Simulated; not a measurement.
# Ag3Bi3Tl6, PBE with spin-orbit coupling: a self-consistent calculation at fixed positions

Program: an electronic-structure code (development build), plane waves with its own PAW datasets. The cell is a known structure type with other elements put in, at an estimated volume. It was generated, and needn't be a real material.

## Input

Lengths are in Å, energies in eV and positions fractional. Keys for the starting density, mixing and convergence are left out.

```yaml
crystal:
  lattice:
    - [2.170342, 3.759141, 0.0]
    - [-2.170342, 3.759141, 0.0]
    - [0.0, 0.0, 20.158725]
  atoms:
    - { symbol: Ag, position: [0.0, 0.0, 0.5] }
    - { symbol: Ag, position: [0.33333, 0.33334, 0.66667] }
    - { symbol: Ag, position: [0.66667, 0.66666, 0.33333] }
    - { symbol: Bi, position: [0.0, 0.0, 0.0] }
    - { symbol: Bi, position: [0.33333, 0.33334, 0.163] }
    - { symbol: Bi, position: [0.66667, 0.66666, 0.837] }
    - { symbol: Tl, position: [0.0, 0.0, 0.25] }
    - { symbol: Tl, position: [0.0, 0.0, 0.75] }
    - { symbol: Tl, position: [0.33333, 0.33334, 0.417] }
    - { symbol: Tl, position: [0.66667, 0.66666, 0.583] }
    - { symbol: Tl, position: [0.33333, 0.33334, 0.917] }
    - { symbol: Tl, position: [0.66667, 0.66666, 0.083] }
kpoints:
  mp_grid: { grid: [5, 5, 1], shift: [0.0, 0.0, 0.5] }
magnetization:
  noncollinear: true
  spin_orbit: true
scf:
  occupations: { method: methfessel_paxton, width: 0.19 }
hamiltonian:
  pseudopotentials: { kind: paw_fr }
  xc: pbe
basis:
  ecutwfc: 420
```

## Result

- Free energy: -128970.5139 eV per cell, -10747.5428 eV per atom (its zero depends on the PAW datasets)
- Energy extrapolated to zero smearing: -128970.5173 eV per cell
- Valence electrons: 180
- k-points at the start of the run: 5
- Spin: spinor wavefunctions, with every site's spin moment under 0.01 μB

Electrons near each atom are the smooth valence density's integral over a sphere (radii in Å: Ag 1.40, Bi 1.40, Tl 1.40). The spheres may overlap, only waves up to 11 Å⁻¹ are summed, and the values aren't ionic charges.

| Atom | Electrons |
|---|---|
| Ag 1 | 17.96 |
| Ag 2 | 17.95 |
| Ag 3 | 17.95 |
| Bi 4 | 12.96 |
| Bi 5 | 12.96 |
| Bi 6 | 12.96 |
| Tl 7 | 11.32 |
| Tl 8 | 11.32 |
| Tl 9 | 11.25 |
| Tl 10 | 11.25 |
| Tl 11 | 11.44 |
| Tl 12 | 11.44 |

Long-wave Fourier components of the smooth valence density, as its integral over the cell times exp(-iG·r), in electrons:

| h k l | d, Å | Re | Im |
|---|---|---|---|
| 0 0 1 | 20.159 | -7.54 | 0.00 |
| 0 0 2 | 10.079 | 1.30 | 0.00 |
| 0 0 3 | 6.720 | 4.48 | 0.00 |
| 0 0 4 | 5.040 | -1.53 | 0.00 |
| 0 0 5 | 4.032 | -11.6 | 0.00 |
| 0 1 1 | 3.695 | 4.74 | 0.00 |
| 0 1 -1 | 3.695 | -9.89 | 0.00 |
| 1 0 1 | 3.695 | 4.74 | 0.00 |
| 1 0 -1 | 3.695 | -9.89 | 0.00 |
| 1 1 1 | 3.695 | -9.89 | 0.00 |
| 1 1 -1 | 3.695 | 4.74 | 0.00 |
| 0 1 2 | 3.522 | -0.85 | 0.00 |
| 0 1 -2 | 3.522 | 21.4 | 0.00 |
| 1 0 2 | 3.522 | -0.85 | 0.00 |

This state isn't known to be the ground state.
